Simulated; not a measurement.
# CdO5SN3Tl, PBE: a self-consistent calculation at fixed positions

Program: an electronic-structure code (development build), plane waves with its own PAW datasets. The cell is a crystal's, with a point defect. It was generated, and needn't be a real material.

## Input

Lengths are in Å, energies in eV and positions fractional. Keys for the starting density, mixing and convergence are left out.

```yaml
crystal:
  lattice:
    - [3.757693, 2.266878, 3.107714]
    - [-3.750139, 2.258976, 3.104008]
    - [-0.003066, -4.555866, 3.127317]
  atoms:
    - { symbol: Cd, position: [0.081447, 0.078986, 0.092512] }
    - { symbol: O, position: [0.296506, 0.191428, 0.688583] }
    - { symbol: O, position: [0.680437, 0.300027, 0.186705] }
    - { symbol: O, position: [0.184535, 0.672054, 0.286215] }
    - { symbol: S, position: [0.874364, 0.21092, 0.725546] }
    - { symbol: O, position: [0.707041, 0.910334, 0.195335] }
    - { symbol: O, position: [0.204512, 0.697538, 0.900044] }
    - { symbol: "N", position: [0.079964, 0.112111, 0.572373] }
    - { symbol: "N", position: [0.567445, 0.118855, 0.144051] }
    - { symbol: "N", position: [0.113591, 0.592152, 0.098206] }
    - { symbol: Tl, position: [0.616893, 0.626501, 0.633987] }
kpoints:
  mp_grid: { grid: [4, 4, 3], shift: [0.0, 0.5, 0.5] }
magnetization:
  spin_polarized: false
scf:
  occupations: { method: fermi_dirac }
  lower_state_search: "off"
hamiltonian:
  pseudopotentials: { kind: paw }
  xc: pbe
basis:
  ecutwfc: 420
```

## Result

- Free energy: -24576.8526 eV per cell, -2234.2593 eV per atom (its zero depends on the PAW datasets)
- Energy extrapolated to zero smearing: -24576.8451 eV per cell
- Valence electrons: 84
- k-points at the start of the run: 24
- Spin: not polarised

Electrons near each atom are the smooth valence density's integral over a sphere (radii in Å: Cd 1.40, O 0.95, S 1.32, N 1.02, Tl 1.40). The spheres may overlap, only waves up to 11 Å⁻¹ are summed, and the values aren't ionic charges.

| Atom | Electrons |
|---|---|
| Cd 1 | 18.67 |
| O 2 | 5.70 |
| O 3 | 6.11 |
| O 4 | 6.10 |
| S 5 | 6.29 |
| O 6 | 5.77 |
| O 7 | 5.79 |
| N 8 | 5.39 |
| N 9 | 5.98 |
| N 10 | 6.03 |
| Tl 11 | 11.13 |

Long-wave Fourier components of the smooth valence density, as its integral over the cell times exp(-iG·r), in electrons:

| h k l | d, Å | Re | Im |
|---|---|---|---|
| 0 0 1 | 5.524 | 14.2 | -8.31 |
| 1 0 0 | 5.375 | 12.1 | -6.74 |
| 0 1 0 | 5.364 | 12.5 | -6.00 |
| 1 0 -1 | 3.892 | 11.2 | -1.24 |
| 0 1 -1 | 3.885 | 12.0 | 5.95 |
| 1 1 0 | 3.841 | 13.7 | -9.77 |
| 1 0 1 | 3.813 | 13.4 | -14.0 |
| 0 1 1 | 3.812 | 10.0 | -13.4 |
| 1 -1 0 | 3.754 | 10.3 | 2.29 |
| 1 1 -1 | 3.196 | -3.85 | 10.0 |
| 1 1 1 | 3.113 | 18.4 | -0.37 |
| 1 -1 -1 | 3.106 | -5.56 | -8.85 |
| 1 -1 1 | 3.103 | -4.74 | 8.35 |
| 0 0 2 | 2.762 | -6.97 | -29.1 |

This state isn't known to be the ground state.
